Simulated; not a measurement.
# In2W2S8, r2SCAN: a self-consistent calculation at fixed positions

Program: an electronic-structure code (development build), plane waves with its own PAW datasets. The cell is a known structure type with other elements put in, at an estimated volume. It was generated, and needn't be a real material.

## Input

Lengths are in Å, energies in eV and positions fractional. Keys for the starting density, mixing and convergence are left out.

```yaml
crystal:
  lattice:
    - [5.828906, 3.666767, 0.0]
    - [5.828906, -3.666767, 0.0]
    - [0.233246, 0.0, -5.832595]
  atoms:
    - { symbol: In, position: [0.259, 0.259, 0.5142] }
    - { symbol: In, position: [0.741, 0.741, 0.4858] }
    - { symbol: W, position: [0.7716, 0.2284, 0.0] }
    - { symbol: W, position: [0.2284, 0.7716, 0.0] }
    - { symbol: S, position: [0.3953, 0.9055, 0.6988] }
    - { symbol: S, position: [0.0945, 0.6047, 0.3012] }
    - { symbol: S, position: [0.6047, 0.0945, 0.3012] }
    - { symbol: S, position: [0.9055, 0.3953, 0.6988] }
    - { symbol: S, position: [0.1141, 0.1141, 0.2209] }
    - { symbol: S, position: [0.8859, 0.8859, 0.7791] }
    - { symbol: S, position: [0.4023, 0.4023, 0.8025] }
    - { symbol: S, position: [0.5977, 0.5977, 0.1975] }
kpoints:
  mp_grid: { grid: [3, 3, 3], shift: [0.0, 0.0, 0.5] }
magnetization:
  spin_polarized: false
scf:
  occupations: { method: gaussian, width: 0.0157 }
  lower_state_search: "off"
hamiltonian:
  pseudopotentials: { kind: paw }
  xc: r2scan
basis:
  ecutwfc: 500
```

## Result

- Free energy: -39268.0436 eV per cell, -3272.3370 eV per atom (its zero depends on the PAW datasets)
- Energy extrapolated to zero smearing: -39268.0433 eV per cell
- Valence electrons: 102
- k-points at the start of the run: 10
- Spin: not polarised

Electrons near each atom are the smooth valence density's integral over a sphere (radii in Å: In 1.40, W 1.40, S 1.32). The spheres may overlap, only waves up to 11 Å⁻¹ are summed, and the values aren't ionic charges.

| Atom | Electrons |
|---|---|
| In 1 | 11.77 |
| In 2 | 11.77 |
| W 3 | 12.10 |
| W 4 | 12.10 |
| S 5 | 5.49 |
| S 6 | 5.49 |
| S 7 | 5.49 |
| S 8 | 5.49 |
| S 9 | 5.36 |
| S 10 | 5.36 |
| S 11 | 5.36 |
| S 12 | 5.36 |

Long-wave Fourier components of the smooth valence density, as its integral over the cell times exp(-iG·r), in electrons:

| h k l | d, Å | Re | Im |
|---|---|---|---|
| 0 1 0 | 6.206 | 1.62 | 0.00 |
| 1 0 0 | 6.206 | 1.62 | 0.00 |
| 0 0 1 | 5.833 | -0.02 | 0.00 |
| 1 1 0 | 5.824 | -0.24 | 0.00 |
| 0 1 1 | 4.296 | 3.92 | 0.00 |
| 1 0 1 | 4.296 | 3.92 | 0.00 |
| 1 1 1 | 4.206 | 39.7 | 0.00 |
| 0 1 -1 | 4.206 | 1.26 | 0.00 |
| 1 0 -1 | 4.206 | 1.26 | 0.00 |
| 1 1 -1 | 4.041 | 39.9 | 0.00 |
| 1 -1 0 | 3.667 | 0.54 | 0.00 |
| 1 2 0 | 3.432 | 2.90 | 0.00 |
| 2 1 0 | 3.432 | 2.90 | 0.00 |
| 1 -1 1 | 3.104 | -23.4 | 0.00 |

This state isn't known to be the ground state.
